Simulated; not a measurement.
# Rh4Ti4As4, PBE: a self-consistent calculation at fixed positions

Program: an electronic-structure code (development build), plane waves with its own PAW datasets. The cell is strained, with displaced atoms. It was generated, and needn't be a real material.

## Input

Lengths are in Å, energies in eV and positions fractional. Keys for the starting density, mixing and convergence are left out.

```yaml
crystal:
  lattice:
    - [6.372245, 0.039508, -0.015312]
    - [0.023802, 3.846371, -0.014655]
    - [-0.01786, -0.028372, 7.334487]
  atoms:
    - { symbol: Rh, position: [0.864576, 0.240085, 0.064673] }
    - { symbol: Rh, position: [0.650395, 0.752647, 0.558027] }
    - { symbol: Rh, position: [0.346851, 0.253488, 0.433667] }
    - { symbol: Rh, position: [0.14796, 0.754943, 0.936392] }
    - { symbol: Ti, position: [0.983515, 0.259731, 0.684034] }
    - { symbol: Ti, position: [0.527261, 0.751568, 0.18293] }
    - { symbol: Ti, position: [0.477787, 0.238647, 0.823499] }
    - { symbol: Ti, position: [0.017954, 0.75042, 0.314369] }
    - { symbol: As, position: [0.255667, 0.218374, 0.126113] }
    - { symbol: As, position: [0.255115, 0.759384, 0.62491] }
    - { symbol: As, position: [0.73495, 0.2527, 0.385225] }
    - { symbol: As, position: [0.748491, 0.774662, 0.874096] }
kpoints:
  mp_grid: { grid: [3, 5, 3], shift: [0.0, 0.0, 0.5] }
magnetization:
  spin_polarized: false
scf:
  occupations: { method: fermi_dirac }
  lower_state_search: "off"
hamiltonian:
  pseudopotentials: { kind: paw }
  xc: pbe
basis:
  ecutwfc: 420
```

## Result

- Free energy: -55044.8291 eV per cell, -4587.0691 eV per atom (its zero depends on the PAW datasets)
- Energy extrapolated to zero smearing: -55044.7485 eV per cell
- Valence electrons: 176
- k-points at the start of the run: 23
- Spin: not polarised

Electrons near each atom are the smooth valence density's integral over a sphere (radii in Å: Rh 1.40, Ti 1.40, As 1.40). The spheres may overlap, only waves up to 11 Å⁻¹ are summed, and the values aren't ionic charges.

| Atom | Electrons |
|---|---|
| Rh 1 | 16.57 |
| Rh 2 | 16.67 |
| Rh 3 | 16.66 |
| Rh 4 | 16.62 |
| Ti 5 | 10.91 |
| Ti 6 | 10.94 |
| Ti 7 | 10.93 |
| Ti 8 | 10.88 |
| As 9 | 14.74 |
| As 10 | 14.65 |
| As 11 | 14.71 |
| As 12 | 14.65 |

Long-wave Fourier components of the smooth valence density, as the integral over the cell of the density times exp(-iG·r), in electrons:

| h k l | d, Å | Re | Im |
|---|---|---|---|
| 0 0 1 | 7.334 | -0.23 | -0.46 |
| 1 0 0 | 6.372 | -0.66 | -0.72 |
| 1 0 -1 | 4.822 | 16.4 | -1.92 |
| 1 0 1 | 4.799 | 16.1 | -0.40 |
| 0 1 0 | 3.846 | 5.91 | 0.13 |
| 0 0 2 | 3.667 | 13.8 | 1.05 |
| 0 1 -1 | 3.417 | 23.2 | -0.10 |
| 0 1 1 | 3.396 | -15.2 | 0.38 |
| 1 1 0 | 3.311 | -1.86 | -0.68 |
| 1 -1 0 | 3.275 | 0.91 | -0.85 |
| 2 0 0 | 3.186 | -24.2 | -1.10 |
| 1 0 -2 | 3.185 | 12.6 | 3.17 |
| 1 0 2 | 3.172 | -13.3 | -0.54 |
| 1 1 -1 | 3.028 | 2.81 | -0.36 |

This state isn't known to be the ground state.
